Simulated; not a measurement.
# Au4Sn4, PBE: a self-consistent calculation at fixed positions

Program: an electronic-structure code (development build), plane waves with its own PAW datasets. The cell is a known structure type with other elements put in, at an estimated volume. It was generated, and needn't be a real material.

## Input

Lengths are in Å, energies in eV and positions fractional. Keys for the starting density, mixing and convergence are left out.

```yaml
crystal:
  lattice:
    - [5.40914, 0.0, 0.0]
    - [0.0, 5.40914, 0.0]
    - [0.0, 0.0, 5.40914]
  atoms:
    - { symbol: Au, position: [0.1, 0.1, 0.1] }
    - { symbol: Au, position: [0.4, 0.9, 0.6] }
    - { symbol: Au, position: [0.6, 0.4, 0.9] }
    - { symbol: Au, position: [0.9, 0.6, 0.4] }
    - { symbol: Sn, position: [0.4, 0.4, 0.4] }
    - { symbol: Sn, position: [0.1, 0.6, 0.9] }
    - { symbol: Sn, position: [0.9, 0.1, 0.6] }
    - { symbol: Sn, position: [0.6, 0.9, 0.1] }
kpoints:
  mp_grid: { grid: [4, 4, 4], shift: [0.5, 0.5, 0.5] }
magnetization:
  spin_polarized: false
scf:
  occupations: { method: fermi_dirac }
  lower_state_search: "off"
hamiltonian:
  pseudopotentials: { kind: paw }
  xc: pbe
basis:
  ecutwfc: 420
```

## Result

- Free energy: -76693.4540 eV per cell, -9586.6817 eV per atom (its zero depends on the PAW datasets)
- Energy extrapolated to zero smearing: -76693.4196 eV per cell
- Valence electrons: 132
- k-points at the start of the run: 4
- Spin: not polarised

Electrons near each atom are the smooth valence density's integral over a sphere (radii in Å: Au 1.40, Sn 1.40). The spheres may overlap, only waves up to 11 Å⁻¹ are summed, and the values aren't ionic charges.

| Atom | Electrons |
|---|---|
| Au 1 | 17.92 |
| Au 2 | 17.92 |
| Au 3 | 17.92 |
| Au 4 | 17.92 |
| Sn 5 | 12.29 |
| Sn 6 | 12.29 |
| Sn 7 | 12.29 |
| Sn 8 | 12.29 |

Long-wave Fourier components of the smooth valence density, as the integral over the cell of the density times exp(-iG·r), in electrons:

| h k l | d, Å | Re | Im |
|---|---|---|---|
| 0 1 1 | 3.825 | 0.00 | -8.10 |
| 0 1 -1 | 3.825 | 0.00 | -8.10 |
| 1 0 1 | 3.825 | 0.00 | -8.10 |
| 1 0 -1 | 3.825 | 0.00 | 8.10 |
| 1 1 0 | 3.825 | 0.00 | -8.10 |
| 1 -1 0 | 3.825 | 0.00 | -8.10 |
| 1 1 1 | 3.123 | 7.89 | 16.6 |
| 1 1 -1 | 3.123 | 7.89 | -16.6 |
| 1 -1 1 | 3.123 | 7.89 | -16.6 |
| 1 -1 -1 | 3.123 | 7.89 | 16.6 |
| 0 0 2 | 2.705 | 22.2 | 0.00 |
| 0 2 0 | 2.705 | 22.2 | 0.00 |
| 2 0 0 | 2.705 | 22.2 | 0.00 |
| 0 1 2 | 2.419 | 0.00 | -48.9 |

This state isn't known to be the ground state.
